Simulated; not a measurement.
# PbCsBr3, PBE: a self-consistent calculation at fixed positions

Program: an electronic-structure code (development build), plane waves with its own PAW datasets. The cell is strained, with displaced atoms. It was generated, and needn't be a real material.

## Input

Lengths are in Å, energies in eV and positions fractional. Keys for the starting density, mixing and convergence are left out.

```yaml
crystal:
  lattice:
    - [5.529104, -0.084789, -0.118139]
    - [-0.084789, 5.407852, 0.014141]
    - [-0.118139, 0.014141, 5.694566]
  atoms:
    - { symbol: Pb, position: [0.479127, 0.517697, 0.474074] }
    - { symbol: Cs, position: [0.992742, 0.012352, 0.982777] }
    - { symbol: Br, position: [0.002704, 0.486394, 0.503111] }
    - { symbol: Br, position: [0.50983, 0.003067, 0.487346] }
    - { symbol: Br, position: [0.49067, 0.498941, 0.977682] }
kpoints:
  mp_grid: { grid: [3, 4, 3], shift: [0.0, 0.5, 0.5] }
magnetization:
  spin_polarized: false
scf:
  occupations: { method: fermi_dirac }
  lower_state_search: "off"
hamiltonian:
  pseudopotentials: { kind: paw }
  xc: pbe
basis:
  ecutwfc: 420
```

## Result

- Free energy: -25932.2668 eV per cell, -5186.4534 eV per atom (its zero depends on the PAW datasets)
- Energy extrapolated to zero smearing: -25932.2668 eV per cell
- Valence electrons: 44
- k-points at the start of the run: 18
- Spin: not polarised

Electrons near each atom are the smooth valence density's integral over a sphere (radii in Å: Pb 1.40, Cs 1.40, Br 1.40). The spheres may overlap, only waves up to 11 Å⁻¹ are summed, and the values aren't ionic charges.

| Atom | Electrons |
|---|---|
| Pb 1 | 12.07 |
| Cs 2 | 6.68 |
| Br 3 | 6.16 |
| Br 4 | 6.19 |
| Br 5 | 6.14 |

Long-wave Fourier components of the smooth valence density, as its integral over the cell times exp(-iG·r), in electrons:

| h k l | d, Å | Re | Im |
|---|---|---|---|
| 0 0 1 | 5.691 | -10.5 | -0.70 |
| 1 0 0 | 5.524 | -10.4 | -1.24 |
| 0 1 0 | 5.406 | -10.3 | 0.14 |
| 1 0 -1 | 4.049 | 9.78 | -0.88 |
| 0 1 1 | 3.927 | 9.65 | 0.03 |
| 1 -1 0 | 3.924 | 9.36 | 3.62 |
| 0 1 -1 | 3.911 | 9.21 | -1.94 |
| 1 0 1 | 3.883 | 9.19 | 2.77 |
| 1 1 0 | 3.805 | 9.42 | 0.35 |
| 1 -1 -1 | 3.281 | 5.48 | -1.56 |
| 1 1 -1 | 3.202 | 5.12 | 0.19 |
| 1 -1 1 | 3.182 | 5.48 | -2.00 |
| 1 1 1 | 3.126 | 4.81 | -0.39 |
| 0 0 2 | 2.845 | 17.0 | 3.89 |

This state isn't known to be the ground state.
